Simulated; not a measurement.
# La2GeMgBr6, a composed functional: a self-consistent calculation at fixed positions

Program: an electronic-structure code (development build), plane waves with its own PAW datasets. The cell is a known structure type with other elements put in, at an estimated volume. It was generated, and needn't be a real material.

## Input

Lengths are in Å, energies in eV and positions fractional. Keys for the starting density, mixing and convergence are left out.

```yaml
crystal:
  lattice:
    - [3.447695, 1.990526, 5.557804]
    - [-3.447695, 1.990526, 5.557804]
    - [0.0, -3.981052, 5.557804]
  atoms:
    - { symbol: La, position: [0.752, 0.752, 0.752] }
    - { symbol: Ge, position: [0.503, 0.503, 0.503] }
    - { symbol: Mg, position: [0.0, 0.0, 0.0] }
    - { symbol: Br, position: [0.69, 0.255, 0.789] }
    - { symbol: Br, position: [0.789, 0.69, 0.255] }
    - { symbol: Br, position: [0.255, 0.789, 0.69] }
    - { symbol: Br, position: [0.208, 0.324, 0.735] }
    - { symbol: Br, position: [0.735, 0.208, 0.324] }
    - { symbol: Br, position: [0.324, 0.735, 0.208] }
    - { symbol: La, position: [0.248, 0.248, 0.248] }
kpoints:
  mp_grid: { grid: [3, 3, 3], shift: [0.0, 0.0, 0.0] }
magnetization:
  spin_polarized: false
scf:
  occupations: { method: fermi_dirac }
  lower_state_search: "off"
hamiltonian:
  pseudopotentials: { kind: paw }
  xc: { exchange: r2scan, correlation: pbe }
total_charge: 1
basis:
  ecutwfc: 500
```

## Result

- Free energy: -35528.0042 eV per cell, -3552.8004 eV per atom (its zero depends on the PAW datasets)
- Energy extrapolated to zero smearing: -35527.8465 eV per cell
- Valence electrons: 87
- k-points at the start of the run: 6
- Spin: not polarised

Electrons near each atom are the smooth valence density's integral over a sphere (radii in Å: La 1.40, Ge 1.40, Mg 1.40, Br 1.40). The spheres may overlap, only waves up to 11 Å⁻¹ are summed, and the values aren't ionic charges.

| Atom | Electrons |
|---|---|
| La 1 | 8.17 |
| Ge 2 | 13.70 |
| Mg 3 | 9.09 |
| Br 4 | 6.33 |
| Br 5 | 6.33 |
| Br 6 | 6.33 |
| Br 7 | 6.32 |
| Br 8 | 6.32 |
| Br 9 | 6.32 |
| La 10 | 8.16 |

Long-wave Fourier components of the smooth valence density, as its integral over the cell times exp(-iG·r), in electrons:

| h k l | d, Å | Re | Im |
|---|---|---|---|
| 1 0 0 | 5.622 | -5.70 | 0.44 |
| 0 0 1 | 5.622 | -5.70 | 0.44 |
| 0 1 0 | 5.622 | -5.70 | 0.44 |
| 1 1 1 | 5.558 | -7.45 | 0.70 |
| 1 1 0 | 4.855 | 15.0 | 0.17 |
| 1 0 1 | 4.855 | 15.0 | 0.17 |
| 0 1 1 | 4.855 | 15.0 | 0.17 |
| 0 1 -1 | 3.448 | 19.8 | 0.63 |
| 1 0 -1 | 3.448 | 19.8 | -0.63 |
| 1 -1 0 | 3.448 | 19.8 | 0.63 |
| 2 1 1 | 3.418 | 21.3 | -0.33 |
| 1 2 1 | 3.418 | 21.3 | -0.33 |
| 1 1 2 | 3.418 | 21.3 | -0.33 |
| 1 -1 1 | 2.939 | -1.72 | -0.28 |

This state isn't known to be the ground state.
